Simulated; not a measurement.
# Nb2S4, PBE: a self-consistent calculation at fixed positions

Program: an electronic-structure code (development build), plane waves with its own PAW datasets. The cell is disordered. It was generated, and needn't be a real material.

## Input

Lengths are in Å, energies in eV and positions fractional. Keys for the starting density, mixing and convergence are left out.

```yaml
crystal:
  lattice:
    - [6.999206, -0.643279, 2.091764]
    - [-0.238163, 9.011534, 0.394882]
    - [0.622364, -0.87389, 6.818709]
  atoms:
    - { symbol: Nb, position: [0.679308, 0.290876, 0.00085] }
    - { symbol: Nb, position: [0.430355, 0.575706, 0.635199] }
    - { symbol: S, position: [0.222678, 0.137727, 0.568784] }
    - { symbol: S, position: [0.925859, 0.779822, 0.730111] }
    - { symbol: S, position: [0.770198, 0.034136, 0.431153] }
    - { symbol: S, position: [0.440739, 0.844399, 0.159665] }
kpoints:
  mp_grid: { grid: [3, 2, 3], shift: [0.0, 0.5, 0.5] }
magnetization:
  spin_polarized: false
scf:
  occupations: { method: fermi_dirac }
  lower_state_search: "off"
hamiltonian:
  pseudopotentials: { kind: paw }
  xc: pbe
basis:
  ecutwfc: 420
```

## Result

- Free energy: -12688.6586 eV per cell, -2114.7764 eV per atom (its zero depends on the PAW datasets)
- Energy extrapolated to zero smearing: -12688.0863 eV per cell
- Valence electrons: 50
- k-points at the start of the run: 9
- Spin: not polarised

Electrons near each atom are the smooth valence density's integral over a sphere (radii in Å: Nb 1.40, S 1.32). The spheres may overlap, only waves up to 11 Å⁻¹ are summed, and the values aren't ionic charges.

| Atom | Electrons |
|---|---|
| Nb 1 | 10.75 |
| Nb 2 | 10.73 |
| S 3 | 4.74 |
| S 4 | 4.74 |
| S 5 | 4.73 |
| S 6 | 4.74 |

Long-wave Fourier components of the smooth valence density, as the integral over the cell of the density times exp(-iG·r), in electrons:

| h k l | d, Å | Re | Im |
|---|---|---|---|
| 0 1 0 | 8.966 | -0.10 | -1.26 |
| 1 0 0 | 6.768 | -13.1 | 5.66 |
| 0 0 1 | 6.379 | -3.49 | 8.66 |
| 1 0 1 | 5.862 | 1.14 | 12.1 |
| 1 -1 0 | 5.604 | 1.24 | 2.64 |
| 0 1 -1 | 5.330 | 1.48 | 1.72 |
| 1 1 0 | 5.220 | 15.9 | 2.22 |
| 1 -1 1 | 5.178 | -14.1 | 0.63 |
| 0 1 1 | 5.075 | -5.62 | -15.1 |
| 1 1 1 | 4.674 | -0.32 | 3.23 |
| 0 2 0 | 4.483 | -5.04 | -3.44 |
| 1 0 -1 | 3.962 | -4.80 | 8.61 |
| 1 -2 0 | 3.871 | 5.15 | -7.35 |
| 1 -2 1 | 3.769 | 18.3 | -3.06 |

This state isn't known to be the ground state.
